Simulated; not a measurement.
# Ta2V2PtAs, HSE06: a self-consistent calculation at fixed positions

Program: an electronic-structure code (development build), plane waves with its own PAW datasets. The cell is a crystal's, with a point defect. It was generated, and needn't be a real material.

## Input

Lengths are in Å, energies in eV and positions fractional. Keys for the starting density, mixing and convergence are left out.

```yaml
crystal:
  lattice:
    - [3.729526, -0.004536, -0.000652]
    - [-0.004536, 3.738496, 0.004329]
    - [-0.001136, 0.00754, 6.5051]
  atoms:
    - { symbol: Ta, position: [0.015426, 0.482644, 0.357037] }
    - { symbol: Ta, position: [0.486962, 0.006528, 0.641738] }
    - { symbol: V, position: [0.002049, 0.01253, 0.00592] }
    - { symbol: V, position: [0.474695, 0.502013, 0.016541] }
    - { symbol: Pt, position: [0.968452, 0.488093, 0.73625] }
    - { symbol: As, position: [0.539936, 0.986073, 0.288331] }
kpoints:
  mp_grid: { grid: [3, 3, 2], shift: [0, 0, 0] }
magnetization:
  spin_polarized: false
scf:
  occupations: { method: fermi_dirac }
hamiltonian:
  pseudopotentials: { kind: paw }
  xc: hse06
basis:
  ecutwfc: 420
```

## Result

The hybrid ran on the mesh above. Its free energy and density were then corrected to a 5×5×3 mesh, by adding the change that a PBE run showed between the two meshes.

- Free energy: -43071.3990 eV per cell, -7178.5665 eV per atom (its zero depends on the PAW datasets)
- Valence electrons: 85
- k-points at the start of the run: 10
- Spin: not polarised

Electrons near each atom are the smooth valence density's integral over a sphere (radii in Å: Ta 1.40, V 1.40, Pt 1.40, As 1.40). The spheres may overlap, only waves up to 11 Å⁻¹ are summed, and the values aren't ionic charges.

| Atom | Electrons |
|---|---|
| Ta 1 | 11.32 |
| Ta 2 | 11.36 |
| V 3 | 12.55 |
| V 4 | 12.54 |
| Pt 5 | 17.59 |
| As 6 | 14.90 |

Long-wave Fourier components of the smooth valence density, as its integral over the cell times exp(-iG·r), in electrons:

| h k l | d, Å | Re | Im |
|---|---|---|---|
| 0 0 1 | 6.505 | 4.84 | 1.15 |
| 0 1 0 | 3.739 | -1.48 | -1.86 |
| 1 0 0 | 3.729 | 1.69 | 2.23 |
| 0 0 2 | 3.252 | -6.38 | 0.25 |
| 0 1 1 | 3.245 | -0.23 | -10.1 |
| 0 1 -1 | 3.238 | -2.95 | 10.0 |
| 1 0 -1 | 3.236 | 1.65 | -12.3 |
| 1 0 1 | 3.235 | 1.71 | 9.20 |
| 1 -1 0 | 2.643 | -14.2 | 4.16 |
| 1 1 0 | 2.637 | -14.4 | -0.96 |
| 0 1 2 | 2.457 | 0.96 | -3.37 |
| 1 0 -2 | 2.452 | 0.01 | -9.59 |
| 0 1 -2 | 2.451 | 1.29 | 2.69 |
| 1 0 2 | 2.451 | -1.69 | 0.40 |

This state isn't known to be the ground state.
